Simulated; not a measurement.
# CdSbAuLa2As2, PBEsol: a self-consistent calculation at fixed positions

Program: an electronic-structure code (development build), plane waves with its own PAW datasets. The cell is a stack of two films. It was generated, and needn't be a real material.

## Input

Lengths are in Å, energies in eV and positions fractional. Keys for the starting density, mixing and convergence are left out.

```yaml
crystal:
  lattice:
    - [4.491685, 0.026084, 0.006344]
    - [2.268432, 3.841021, -0.038871]
    - [0.016522, -0.126446, 11.459918]
  atoms:
    - { symbol: Cd, position: [0.502999, 0.747041, 0.129199] }
    - { symbol: Sb, position: [0.181099, 0.409319, 0.294969] }
    - { symbol: Au, position: [0.214461, 0.369684, 0.043353] }
    - { symbol: La, position: [0.43123, 0.561899, 0.579908] }
    - { symbol: La, position: [0.782237, 0.818398, 0.89452] }
    - { symbol: As, position: [0.777076, 0.802926, 0.434931] }
    - { symbol: As, position: [0.153488, 0.15265, 0.738715] }
kpoints:
  mp_grid: { grid: [5, 5, 2], shift: [0.5, 0.0, 0.0] }
magnetization:
  spin_polarized: false
scf:
  occupations: { method: fermi_dirac }
  lower_state_search: "off"
hamiltonian:
  pseudopotentials: { kind: paw }
  xc: pbesol
basis:
  ecutwfc: 420
```

## Result

- Free energy: -49550.9227 eV per cell, -7078.7032 eV per atom (its zero depends on the PAW datasets)
- Energy extrapolated to zero smearing: -49550.8729 eV per cell
- Valence electrons: 106
- k-points at the start of the run: 26
- Spin: not polarised

Electrons near each atom are the smooth valence density's integral over a sphere (radii in Å: Cd 1.40, Sb 1.40, Au 1.40, La 1.40, As 1.40). The spheres may overlap, only waves up to 11 Å⁻¹ are summed, and the values aren't ionic charges.

| Atom | Electrons |
|---|---|
| Cd 1 | 18.83 |
| Sb 2 | 13.14 |
| Au 3 | 18.06 |
| La 4 | 8.20 |
| La 5 | 8.31 |
| As 6 | 14.24 |
| As 7 | 14.11 |

Long-wave Fourier components of the smooth valence density, as its integral over the cell times exp(-iG·r), in electrons:

| h k l | d, Å | Re | Im |
|---|---|---|---|
| 0 0 1 | 11.458 | 11.7 | -12.9 |
| 0 0 2 | 5.729 | 4.61 | -10.6 |
| 1 1 0 | 3.894 | -34.4 | -4.47 |
| 1 0 0 | 3.854 | -3.26 | -17.9 |
| 0 1 0 | 3.827 | -11.1 | 8.21 |
| 0 0 3 | 3.819 | 1.69 | -24.8 |
| 1 1 -1 | 3.696 | -14.8 | -18.6 |
| 1 1 1 | 3.677 | -0.77 | 4.09 |
| 1 0 1 | 3.668 | -6.40 | -3.47 |
| 0 1 -1 | 3.654 | -17.0 | -19.8 |
| 1 0 -1 | 3.638 | -5.27 | -23.5 |
| 0 1 1 | 3.606 | 7.98 | 10.1 |
| 1 1 -2 | 3.233 | 17.3 | 28.2 |
| 1 0 2 | 3.218 | -22.9 | 32.0 |

This state isn't known to be the ground state.
